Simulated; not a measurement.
# Cr4S8Mn2, r2SCAN: a self-consistent calculation at fixed positions

Program: an electronic-structure code (development build), plane waves with its own PAW datasets. The cell is a known structure type with other elements put in, then strained and with its atoms displaced. It was generated, and needn't be a real material.

## Input

Lengths are in Å, energies in eV and positions fractional. Keys for the starting density, mixing and convergence are left out.

```yaml
crystal:
  lattice:
    - [0.024343, 5.001342, 5.076247]
    - [5.082698, 0.007446, 5.093144]
    - [5.057545, 4.993087, 0.032598]
  atoms:
    - { symbol: Cr, position: [0.623631, 0.629824, 0.633161] }
    - { symbol: Cr, position: [0.120394, 0.625524, 0.626028] }
    - { symbol: Cr, position: [0.630816, 0.617929, 0.126963] }
    - { symbol: Cr, position: [0.614125, 0.122337, 0.637898] }
    - { symbol: S, position: [0.378375, 0.381867, 0.36807] }
    - { symbol: S, position: [0.386952, 0.877699, 0.873449] }
    - { symbol: S, position: [0.376501, 0.37241, 0.864773] }
    - { symbol: S, position: [0.858655, 0.387647, 0.864831] }
    - { symbol: S, position: [0.854635, 0.386121, 0.37243] }
    - { symbol: S, position: [0.85811, 0.881286, 0.877724] }
    - { symbol: S, position: [0.38181, 0.855235, 0.37361] }
    - { symbol: S, position: [0.860812, 0.869235, 0.391628] }
    - { symbol: Mn, position: [0.015692, 0.993718, 0.001771] }
    - { symbol: Mn, position: [0.253547, 0.248177, 0.238036] }
kpoints:
  mp_grid: { grid: [3, 3, 3], shift: [0.0, 0.0, 0.5] }
magnetization:
  spin_polarized: false
scf:
  occupations: { method: cold, width: 0.101 }
  lower_state_search: "off"
hamiltonian:
  pseudopotentials: { kind: paw }
  xc: r2scan
basis:
  ecutwfc: 500
```

## Result

- Free energy: -28586.6908 eV per cell, -2041.9065 eV per atom (its zero depends on the PAW datasets)
- Energy extrapolated to zero smearing: -28586.6865 eV per cell
- Valence electrons: 134
- k-points at the start of the run: 14
- Spin: not polarised

Electrons near each atom are the smooth valence density's integral over a sphere (radii in Å: Cr 1.40, S 1.32, Mn 1.40). The spheres may overlap, only waves up to 11 Å⁻¹ are summed, and the values aren't ionic charges.

| Atom | Electrons |
|---|---|
| Cr 1 | 13.24 |
| Cr 2 | 13.11 |
| Cr 3 | 13.27 |
| Cr 4 | 13.23 |
| S 5 | 5.39 |
| S 6 | 5.52 |
| S 7 | 5.48 |
| S 8 | 5.42 |
| S 9 | 5.40 |
| S 10 | 5.38 |
| S 11 | 5.40 |
| S 12 | 5.42 |
| Mn 13 | 14.71 |
| Mn 14 | 14.70 |

Long-wave Fourier components of the smooth valence density, as the integral over the cell of the density times exp(-iG·r), in electrons:

| h k l | d, Å | Re | Im |
|---|---|---|---|
| 1 1 1 | 5.844 | -5.11 | -6.78 |
| 0 1 0 | 5.832 | -4.81 | 5.55 |
| 1 0 0 | 5.807 | -6.49 | 4.53 |
| 0 0 1 | 5.794 | -2.43 | 5.51 |
| 1 1 0 | 5.068 | -1.79 | -0.66 |
| 0 1 1 | 5.058 | 0.45 | -0.69 |
| 1 0 1 | 4.994 | -0.95 | -2.09 |
| 1 2 1 | 3.598 | 22.8 | 1.55 |
| 1 0 -1 | 3.563 | 22.4 | -0.42 |
| 2 1 1 | 3.563 | 22.5 | -0.09 |
| 1 -1 0 | 3.554 | 22.6 | -3.12 |
| 1 1 2 | 3.553 | 22.5 | 2.02 |
| 0 1 -1 | 3.551 | 22.7 | -2.51 |
| 2 2 1 | 3.062 | 24.0 | -24.5 |

This state isn't known to be the ground state. Spin polarisation was switched off, and a magnetic state may lie much lower.
